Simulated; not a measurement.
# O2RbSm, PBE: a self-consistent calculation at fixed positions

Program: an electronic-structure code (development build), plane waves with its own PAW datasets. The cell matches entry 1534330 of the Crystallography Open Database, at 1.035 times its volume per atom.

## Input

Lengths are in Å, energies in eV and positions fractional. Keys for the starting density, mixing and convergence are left out.

```yaml
crystal:
  lattice:
    - [1.818092, 3.149026, 0.0]
    - [-1.818092, 3.149026, 0.0]
    - [0.0, -2.099347, 6.591324]
  atoms:
    - { symbol: O, position: [0.22, 0.22, 0.66] }
    - { symbol: O, position: [0.78, 0.78, 0.34] }
    - { symbol: Rb, position: [0.0, 0.0, 0.0] }
    - { symbol: Sm, position: [0.5, 0.5, 0.5] }
kpoints:
  mp_grid: { grid: [6, 6, 3], shift: [0.0, 0.0, 0.0] }
magnetization:
  spin_polarized: false
scf:
  occupations: { method: fermi_dirac }
  lower_state_search: "off"
hamiltonian:
  pseudopotentials: { kind: paw }
  xc: pbe
basis:
  ecutwfc: 420
```

## Result

- Free energy: -12647.3060 eV per cell, -3161.8265 eV per atom (its zero depends on the PAW datasets)
- Energy extrapolated to zero smearing: -12646.9493 eV per cell
- Valence electrons: 37
- k-points at the start of the run: 34
- Spin: not polarised

Electrons near each atom are the smooth valence density's integral over a sphere (radii in Å: O 0.95, Rb 1.40, Sm 1.40). The spheres may overlap, only waves up to 11 Å⁻¹ are summed, and the values aren't ionic charges.

| Atom | Electrons |
|---|---|
| O 1 | 5.63 |
| O 2 | 5.63 |
| Rb 3 | 7.49 |
| Sm 4 | 13.82 |

Long-wave Fourier components of the smooth valence density, as the integral over the cell of the density times exp(-iG·r), in electrons:

| h k l | d, Å | Re | Im |
|---|---|---|---|
| 0 0 1 | 6.591 | -12.6 | 0.00 |
| 0 0 2 | 3.296 | 9.90 | 0.00 |
| 0 1 0 | 3.110 | -2.82 | 0.00 |
| 1 0 0 | 3.110 | -2.82 | 0.00 |
| 1 1 -1 | 3.110 | -2.82 | 0.00 |
| 1 0 -1 | 3.001 | 4.33 | 0.00 |
| 0 1 -1 | 3.001 | 4.33 | 0.00 |
| 1 1 0 | 3.001 | 4.33 | 0.00 |
| 0 1 1 | 2.656 | 17.3 | 0.00 |
| 1 0 1 | 2.656 | 17.3 | 0.00 |
| 1 1 -2 | 2.656 | 17.3 | 0.00 |
| 0 1 -2 | 2.463 | 2.28 | 0.00 |
| 1 0 -2 | 2.463 | 2.28 | 0.00 |
| 1 1 1 | 2.463 | 2.28 | 0.00 |

This state isn't known to be the ground state. Spin polarisation was switched off, and a magnetic state may lie much lower.
